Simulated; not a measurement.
# Sb7Cu5, r2SCAN: a self-consistent calculation at fixed positions

Program: an electronic-structure code (development build), plane waves with its own PAW datasets. The system is an isolated atom, molecule or cluster in a periodic box.

## Input

Lengths are in Å, energies in eV and positions fractional. Keys for the starting density, mixing and convergence are left out.

```yaml
crystal:
  lattice:
    - [17.001437, 0.0, 0.0]
    - [0.0, 18.639429, 0.0]
    - [0.0, 0.0, 17.095039]
  atoms:
    - { symbol: Sb, position: [0.498753425, 0.49953125, 0.476675453] }
    - { symbol: Cu, position: [0.589868081, 0.460127363, 0.368322314], spin: 1 }
    - { symbol: Cu, position: [0.502021438, 0.629457778, 0.523235388], spin: 1 }
    - { symbol: Cu, position: [0.402821782, 0.411952014, 0.537341745], spin: 1 }
    - { symbol: Sb, position: [0.4085309, 0.671584014, 0.631668987] }
    - { symbol: Sb, position: [0.398765198, 0.281967006, 0.490500945] }
    - { symbol: Sb, position: [0.596434643, 0.718032994, 0.462021448] }
    - { symbol: Cu, position: [0.312461191, 0.582135681, 0.692559699], spin: 1 }
    - { symbol: Sb, position: [0.587348737, 0.329960966, 0.32081171] }
    - { symbol: Sb, position: [0.309132921, 0.451980521, 0.645370668] }
    - { symbol: Cu, position: [0.690867079, 0.676799002, 0.355464036], spin: 1 }
    - { symbol: Sb, position: [0.687676949, 0.54849366, 0.307440301] }
kpoints:
  mp_grid: { grid: [1, 1, 1], shift: [0.0, 0.0, 0.0] }
magnetization:
  spin_polarized: true
scf:
  occupations: { method: fermi_dirac }
hamiltonian:
  pseudopotentials: { kind: paw }
  xc: r2scan
basis:
  ecutwfc: 500
```

## Result

- Free energy: -78633.5134 eV per cell, -6552.7928 eV per atom (its zero depends on the PAW datasets)
- Energy extrapolated to zero smearing: -78633.4227 eV per cell
- Valence electrons: 200
- k-points at the start of the run: 1
- Spin: collinear
- Total spin moment of the cell: about 1.6 μB

Electrons near each atom are the smooth valence density's integral over a sphere (radii in Å: Sb 1.40, Cu 1.40). The spheres may overlap, only waves up to 11 Å⁻¹ are summed, and the values aren't ionic charges. The spin moments are the program's own, from other spheres that don't overlap.

| Atom | Electrons | Spin moment, μB |
|---|---|---|
| Sb 1 | 13.07 | 0.25 |
| Cu 2 | 18.44 | 0.09 |
| Cu 3 | 18.44 | 0.12 |
| Cu 4 | 18.44 | -0.09 |
| Sb 5 | 12.98 | 0.39 |
| Sb 6 | 12.89 | -0.60 |
| Sb 7 | 12.99 | 0.35 |
| Cu 8 | 18.24 | 0.00 |
| Sb 9 | 12.89 | 0.61 |
| Sb 10 | 12.98 | -0.38 |
| Cu 11 | 18.26 | 0.00 |
| Sb 12 | 12.98 | -0.23 |

Long-wave Fourier components of the smooth valence density, as its integral over the cell times exp(-iG·r), in electrons:

| h k l | d, Å | Re | Im |
|---|---|---|---|
| 0 1 0 | 18.639 | -135 | 25.3 |
| 0 0 1 | 17.095 | -142 | -15.1 |
| 1 0 0 | 17.001 | -139 | -1.23 |
| 0 1 1 | 12.599 | 82.7 | -10.6 |
| 0 1 -1 | 12.599 | 101 | -21.3 |
| 1 1 0 | 12.561 | 70.1 | -4.52 |
| 1 -1 0 | 12.561 | 113 | 18.3 |
| 1 0 1 | 12.055 | 183 | 17.8 |
| 1 0 -1 | 12.055 | 30.0 | -7.72 |
| 1 1 1 | 10.122 | -89.1 | 14.1 |
| 1 1 -1 | 10.122 | -3.50 | -8.44 |
| 1 -1 1 | 10.122 | -162 | -43.7 |
| 1 -1 -1 | 10.122 | -20.9 | 9.57 |
| 0 2 0 | 9.320 | 17.7 | -23.3 |

This state isn't known to be the ground state.
